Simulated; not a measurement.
# Zn2Ni2O6, a composed functional: a self-consistent calculation at fixed positions

Program: an electronic-structure code (development build), plane waves with its own PAW datasets. The cell is a known structure type with other elements put in, at an estimated volume. It was generated, and needn't be a real material.

## Input

Lengths are in Å, energies in eV and positions fractional. Keys for the starting density, mixing and convergence are left out.

```yaml
crystal:
  lattice:
    - [2.43927633, 1.40831939, 3.91735094]
    - [-2.43927633, 1.40831939, 3.91735094]
    - [0.0, -2.81663085, 3.91735094]
  atoms:
    - { symbol: Zn, position: [0.25, 0.25, 0.25] }
    - { symbol: Zn, position: [0.75, 0.75, 0.75] }
    - { symbol: Ni, position: [0.0, 0.0, 0.0], spin: 2.0 }
    - { symbol: Ni, position: [0.5, 0.5, 0.5], spin: 2.0 }
    - { symbol: O, position: [0.7956, 0.7044, 0.25] }
    - { symbol: O, position: [0.25, 0.7956, 0.7044] }
    - { symbol: O, position: [0.7044, 0.25, 0.7956] }
    - { symbol: O, position: [0.2044, 0.2956, 0.75] }
    - { symbol: O, position: [0.75, 0.2044, 0.2956] }
    - { symbol: O, position: [0.2956, 0.75, 0.2044] }
kpoints:
  mp_grid: { grid: [5, 5, 5], shift: [0.5, 0.5, 0.5] }
magnetization:
  spin_polarized: true
scf:
  occupations: { method: gaussian, width: 0.2035 }
hamiltonian:
  pseudopotentials: { kind: paw }
  xc:
    exchange: { pbe: { weight: 1.0, kappa: 0.663, mu: 0.2737 } }
    correlation: { pbe: 1.0 }
total_charge: 1
basis:
  ecutwfc: 420
```

## Result

- Free energy: -21816.3675 eV per cell, -2181.6368 eV per atom (its zero depends on the PAW datasets)
- Energy extrapolated to zero smearing: -21816.2909 eV per cell
- Valence electrons: 95
- k-points at the start of the run: 19
- Spin: collinear
- Total spin moment of the cell: about 0.5 μB

Electrons near each atom are the smooth valence density's integral over a sphere (radii in Å: Zn 1.40, Ni 1.38, O 0.95). The spheres may overlap, only waves up to 11 Å⁻¹ are summed, and the values aren't ionic charges. The spin moments are the program's own, from other spheres that don't overlap.

| Atom | Electrons | Spin moment, μB |
|---|---|---|
| Zn 1 | 10.98 | 0.01 |
| Zn 2 | 10.98 | 0.01 |
| Ni 3 | 20.92 | 0.07 |
| Ni 4 | 20.92 | 0.07 |
| O 5 | 5.76 | 0.06 |
| O 6 | 5.76 | 0.06 |
| O 7 | 5.76 | 0.06 |
| O 8 | 5.76 | 0.06 |
| O 9 | 5.76 | 0.06 |
| O 10 | 5.76 | 0.06 |

Long-wave Fourier components of the smooth valence density, as its integral over the cell times exp(-iG·r), in electrons:

| h k l | d, Å | Re | Im |
|---|---|---|---|
| 0 1 1 | 3.430 | 19.1 | 0.00 |
| 1 1 0 | 3.430 | 19.1 | 0.00 |
| 1 0 1 | 3.430 | 19.1 | 0.00 |
| 0 1 -1 | 2.439 | 30.5 | 0.00 |
| 1 0 -1 | 2.439 | 30.5 | 0.00 |
| 1 -1 0 | 2.439 | 30.5 | 0.00 |
| 1 1 2 | 2.412 | 31.5 | 0.00 |
| 1 2 1 | 2.412 | 31.5 | 0.00 |
| 2 1 1 | 2.412 | 31.5 | 0.00 |
| 0 1 2 | 2.071 | 7.09 | 0.00 |
| 0 2 1 | 2.071 | -7.09 | 0.00 |
| 1 0 2 | 2.071 | -7.09 | 0.00 |
| 1 2 0 | 2.071 | 7.09 | 0.00 |
| 2 0 1 | 2.071 | 7.09 | 0.00 |

This state isn't known to be the ground state.
